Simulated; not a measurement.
# Yb2, HSE06: a self-consistent calculation at fixed positions

Program: an electronic-structure code (development build), plane waves with its own PAW datasets. The cell is a known structure type with other elements put in, at an estimated volume. It was generated, and needn't be a real material.

## Input

Lengths are in Å, energies in eV and positions fractional. Keys for the starting density, mixing and convergence are left out.

```yaml
crystal:
  lattice:
    - [1.708027, 2.958388, 0.0]
    - [-1.708027, 2.958388, 0.0]
    - [0.0, 0.0, 5.363286]
  atoms:
    - { symbol: Yb, position: [0.33333, 0.33334, 0.25] }
    - { symbol: Yb, position: [0.66666, 0.66667, 0.75] }
kpoints:
  mp_grid: { grid: [4, 4, 2], shift: [0, 0, 0] }
magnetization:
  spin_polarized: false
scf:
  occupations: { method: fermi_dirac }
hamiltonian:
  pseudopotentials: { kind: paw }
  xc: hse06
basis:
  ecutwfc: 420
```

## Result

The hybrid ran on the mesh above. Its free energy and density were then corrected to a 6×6×4 mesh, by adding the change that a PBE run showed between the two meshes.

- Free energy: -27586.7171 eV per cell, -13793.3586 eV per atom (its zero depends on the PAW datasets)
- Valence electrons: 48
- k-points at the start of the run: 8
- Spin: not polarised

Electrons near each atom are the smooth valence density's integral over a sphere (radii in Å: Yb 1.40). The spheres may overlap, only waves up to 11 Å⁻¹ are summed, and the values aren't ionic charges.

| Atom | Electrons |
|---|---|
| Yb 1 | 22.25 |
| Yb 2 | 22.25 |

Long-wave Fourier components of the smooth valence density, as its integral over the cell times exp(-iG·r), in electrons:

| h k l | d, Å | Re | Im |
|---|---|---|---|
| 1 1 0 | 2.958 | -16.3 | 0.00 |
| 0 1 0 | 2.958 | -16.3 | 0.00 |
| 1 0 0 | 2.958 | -16.3 | 0.00 |
| 0 0 2 | 2.682 | -30.7 | 0.00 |
| 1 1 1 | 2.590 | 26.1 | 0.00 |
| 1 1 -1 | 2.590 | -26.1 | 0.00 |
| 0 1 1 | 2.590 | -26.1 | 0.00 |
| 0 1 -1 | 2.590 | 26.1 | 0.00 |
| 1 0 1 | 2.590 | -26.1 | 0.00 |
| 1 0 -1 | 2.590 | 26.1 | 0.00 |
| 1 1 2 | 1.987 | 12.0 | 0.00 |
| 1 1 -2 | 1.987 | 12.0 | 0.00 |
| 0 1 2 | 1.987 | 12.0 | 0.00 |
| 0 1 -2 | 1.987 | 12.0 | 0.00 |

This state isn't known to be the ground state.
